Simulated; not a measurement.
# TmRh3B, PBE: a self-consistent calculation at fixed positions

Program: an electronic-structure code (development build), plane waves with its own PAW datasets. The cell is a known structure type with other elements put in, then strained and with its atoms displaced. It was generated, and needn't be a real material.

## Input

Lengths are in Å, energies in eV and positions fractional. Keys for the starting density, mixing and convergence are left out.

```yaml
crystal:
  lattice:
    - [4.088682, 0.016895, -0.05068]
    - [0.016895, 4.135723, -0.011119]
    - [-0.05068, -0.011119, 4.143604]
  atoms:
    - { symbol: Tm, position: [0.97607, 0.98343, 0.991617] }
    - { symbol: Rh, position: [0.991604, 0.507851, 0.494069] }
    - { symbol: Rh, position: [0.501065, 0.982477, 0.525998] }
    - { symbol: Rh, position: [0.501569, 0.519209, 0.990438] }
    - { symbol: B, position: [0.512657, 0.511457, 0.495246] }
kpoints:
  mp_grid: { grid: [5, 4, 4], shift: [0.0, 0.5, 0.0] }
magnetization:
  spin_polarized: false
scf:
  occupations: { method: fermi_dirac }
  lower_state_search: "off"
hamiltonian:
  pseudopotentials: { kind: paw }
  xc: pbe
basis:
  ecutwfc: 420
```

## Result

- Free energy: -32278.4728 eV per cell, -6455.6946 eV per atom (its zero depends on the PAW datasets)
- Energy extrapolated to zero smearing: -32278.1901 eV per cell
- Valence electrons: 77
- k-points at the start of the run: 40
- Spin: not polarised

Electrons near each atom are the smooth valence density's integral over a sphere (radii in Å: Tm 1.40, Rh 1.40, B 1.15). The spheres may overlap, only waves up to 11 Å⁻¹ are summed, and the values aren't ionic charges.

| Atom | Electrons |
|---|---|
| Tm 1 | 21.08 |
| Rh 2 | 16.59 |
| Rh 3 | 16.60 |
| Rh 4 | 16.56 |
| B 5 | 3.68 |

Long-wave Fourier components of the smooth valence density, as its integral over the cell times exp(-iG·r), in electrons:

| h k l | d, Å | Re | Im |
|---|---|---|---|
| 0 0 1 | 4.143 | 3.36 | 3.37 |
| 0 1 0 | 4.136 | 3.17 | 5.77 |
| 1 0 0 | 4.088 | 3.03 | 3.83 |
| 1 0 -1 | 2.946 | 6.16 | 3.58 |
| 0 1 -1 | 2.934 | 6.82 | -1.22 |
| 0 1 1 | 2.919 | 6.15 | 3.41 |
| 1 1 0 | 2.919 | 5.76 | 1.19 |
| 1 -1 0 | 2.896 | 6.34 | 2.01 |
| 1 0 1 | 2.874 | 5.86 | -0.18 |
| 1 1 -1 | 2.410 | 37.7 | 3.26 |
| 1 -1 -1 | 2.389 | 38.0 | 1.31 |
| 1 1 1 | 2.363 | 36.9 | 3.43 |
| 1 -1 1 | 2.358 | 36.9 | 1.56 |
| 0 0 2 | 2.071 | 33.1 | 0.42 |

This state isn't known to be the ground state.
